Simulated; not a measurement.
# Yb4Ge4Mn4, PBE: a self-consistent calculation at fixed positions

Program: an electronic-structure code (development build), plane waves with its own PAW datasets. The cell is disordered. It was generated, and needn't be a real material.

## Input

Lengths are in Å, energies in eV and positions fractional. Keys for the starting density, mixing and convergence are left out.

```yaml
crystal:
  lattice:
    - [7.259125, -0.694378, -1.886534]
    - [-1.018889, 4.616896, 5.082995]
    - [-0.833662, -2.55808, 5.178294]
  atoms:
    - { symbol: Yb, position: [0.102298, 0.399158, 0.064069] }
    - { symbol: Yb, position: [0.585702, 0.909, 0.238545] }
    - { symbol: Yb, position: [0.546429, 0.656691, 0.816995] }
    - { symbol: Yb, position: [0.108728, 0.605685, 0.472809] }
    - { symbol: Ge, position: [0.892014, 0.159503, 0.535459] }
    - { symbol: Ge, position: [0.258421, 0.252084, 0.803202] }
    - { symbol: Ge, position: [0.885635, 0.765586, 0.626775] }
    - { symbol: Ge, position: [0.930047, 0.918238, 0.021636] }
    - { symbol: Mn, position: [0.680532, 0.504856, 0.363529] }
    - { symbol: Mn, position: [0.312845, 0.074271, 0.31772] }
    - { symbol: Mn, position: [0.607278, 0.124005, 0.707709] }
    - { symbol: Mn, position: [0.251697, 0.88288, 0.808285] }
kpoints:
  mp_grid: { grid: [3, 3, 4], shift: [0.5, 0.5, 0.0] }
magnetization:
  spin_polarized: false
scf:
  occupations: { method: fermi_dirac }
  lower_state_search: "off"
hamiltonian:
  pseudopotentials: { kind: paw }
  xc: pbe
basis:
  ecutwfc: 420
```

## Result

- Free energy: -87949.7039 eV per cell, -7329.1420 eV per atom (its zero depends on the PAW datasets)
- Energy extrapolated to zero smearing: -87949.2610 eV per cell
- Valence electrons: 212
- k-points at the start of the run: 19
- Spin: not polarised

Electrons near each atom are the smooth valence density's integral over a sphere (radii in Å: Yb 1.40, Ge 1.40, Mn 1.40). The spheres may overlap, only waves up to 11 Å⁻¹ are summed, and the values aren't ionic charges.

| Atom | Electrons |
|---|---|
| Yb 1 | 22.07 |
| Yb 2 | 22.15 |
| Yb 3 | 22.14 |
| Yb 4 | 22.22 |
| Ge 5 | 13.07 |
| Ge 6 | 13.00 |
| Ge 7 | 13.11 |
| Ge 8 | 12.83 |
| Mn 9 | 14.23 |
| Mn 10 | 14.18 |
| Mn 11 | 14.30 |
| Mn 12 | 14.41 |

Long-wave Fourier components of the smooth valence density, as its integral over the cell times exp(-iG·r), in electrons:

| h k l | d, Å | Re | Im |
|---|---|---|---|
| 1 0 0 | 6.804 | 3.08 | -5.76 |
| 0 1 0 | 6.123 | 9.11 | 19.5 |
| 1 -1 0 | 5.442 | -3.40 | 18.6 |
| 0 0 1 | 5.288 | -8.64 | 10.9 |
| 1 -1 -1 | 4.989 | 20.2 | 8.43 |
| 0 1 1 | 4.748 | -0.44 | -5.07 |
| 1 0 -1 | 4.658 | -11.5 | -12.2 |
| 1 1 0 | 3.991 | -35.0 | -0.78 |
| 1 0 1 | 3.817 | -1.18 | -19.1 |
| 2 -1 -1 | 3.553 | 1.24 | -5.65 |
| 0 1 -1 | 3.524 | 9.52 | -3.64 |
| 2 -1 0 | 3.449 | -15.8 | 17.9 |
| 2 0 0 | 3.402 | 7.56 | -41.1 |
| 1 -2 -1 | 3.378 | -28.0 | -6.85 |

This state isn't known to be the ground state.
